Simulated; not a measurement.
# Au4Pb2Si4, r2SCAN: a self-consistent calculation at fixed positions

Program: an electronic-structure code (development build), plane waves with its own PAW datasets. The cell is a known structure type with other elements put in, then strained and with its atoms displaced. It was generated, and needn't be a real material.

## Input

Lengths are in Å, energies in eV and positions fractional. Keys for the starting density, mixing and convergence are left out.

```yaml
crystal:
  lattice:
    - [3.242934, 0.036803, -0.010565]
    - [1.55681, -5.761651, -0.064257]
    - [0.036621, -0.116361, -11.251791]
  atoms:
    - { symbol: Au, position: [0.087923, 0.568216, 0.759159] }
    - { symbol: Au, position: [0.8375, 0.442731, 0.245461] }
    - { symbol: Au, position: [0.984749, 0.968551, 0.019257] }
    - { symbol: Au, position: [0.950693, 0.007444, 0.495564] }
    - { symbol: Pb, position: [0.561839, 0.0127, 0.728856] }
    - { symbol: Pb, position: [0.527468, 0.962754, 0.242605] }
    - { symbol: Si, position: [0.120083, 0.63215, 0.946716] }
    - { symbol: Si, position: [0.836886, 0.4371, 0.43629] }
    - { symbol: Si, position: [0.782283, 0.39082, 0.046381] }
    - { symbol: Si, position: [0.210901, 0.598427, 0.551893] }
kpoints:
  mp_grid: { grid: [6, 3, 2], shift: [0.0, 0.0, 0.5] }
magnetization:
  spin_polarized: false
scf:
  occupations: { method: fermi_dirac }
  lower_state_search: "off"
hamiltonian:
  pseudopotentials: { kind: paw }
  xc: r2scan
basis:
  ecutwfc: 500
```

## Result

- Free energy: -79048.5793 eV per cell, -7904.8579 eV per atom (its zero depends on the PAW datasets)
- Energy extrapolated to zero smearing: -79048.5086 eV per cell
- Valence electrons: 120
- k-points at the start of the run: 18
- Spin: not polarised

Electrons near each atom are the smooth valence density's integral over a sphere (radii in Å: Au 1.40, Pb 1.40, Si 1.40). The spheres may overlap, only waves up to 11 Å⁻¹ are summed, and the values aren't ionic charges.

| Atom | Electrons |
|---|---|
| Au 1 | 18.16 |
| Au 2 | 18.20 |
| Au 3 | 18.14 |
| Au 4 | 17.91 |
| Pb 5 | 11.95 |
| Pb 6 | 11.96 |
| Si 7 | 4.30 |
| Si 8 | 3.94 |
| Si 9 | 3.64 |
| Si 10 | 3.70 |

Long-wave Fourier components of the smooth valence density, as its integral over the cell times exp(-iG·r), in electrons:

| h k l | d, Å | Re | Im |
|---|---|---|---|
| 0 0 1 | 11.250 | 0.43 | -2.95 |
| 0 1 0 | 5.778 | 15.7 | 6.12 |
| 0 0 2 | 5.625 | -13.8 | -5.57 |
| 0 1 1 | 5.183 | -12.4 | 2.62 |
| 0 1 -1 | 5.097 | 8.38 | 5.49 |
| 0 1 2 | 4.073 | 30.7 | -6.84 |
| 0 1 -2 | 3.990 | 31.6 | 7.17 |
| 0 0 3 | 3.750 | -1.73 | -5.29 |
| 0 1 3 | 3.176 | 9.38 | -3.58 |
| 1 0 0 | 3.140 | 27.7 | 13.4 |
| 0 1 -3 | 3.116 | -1.72 | 6.63 |
| 1 1 0 | 3.103 | 0.47 | 7.94 |
| 1 0 1 | 3.025 | 18.2 | 0.32 |
| 1 0 -1 | 3.024 | -14.3 | -5.14 |

This state isn't known to be the ground state.
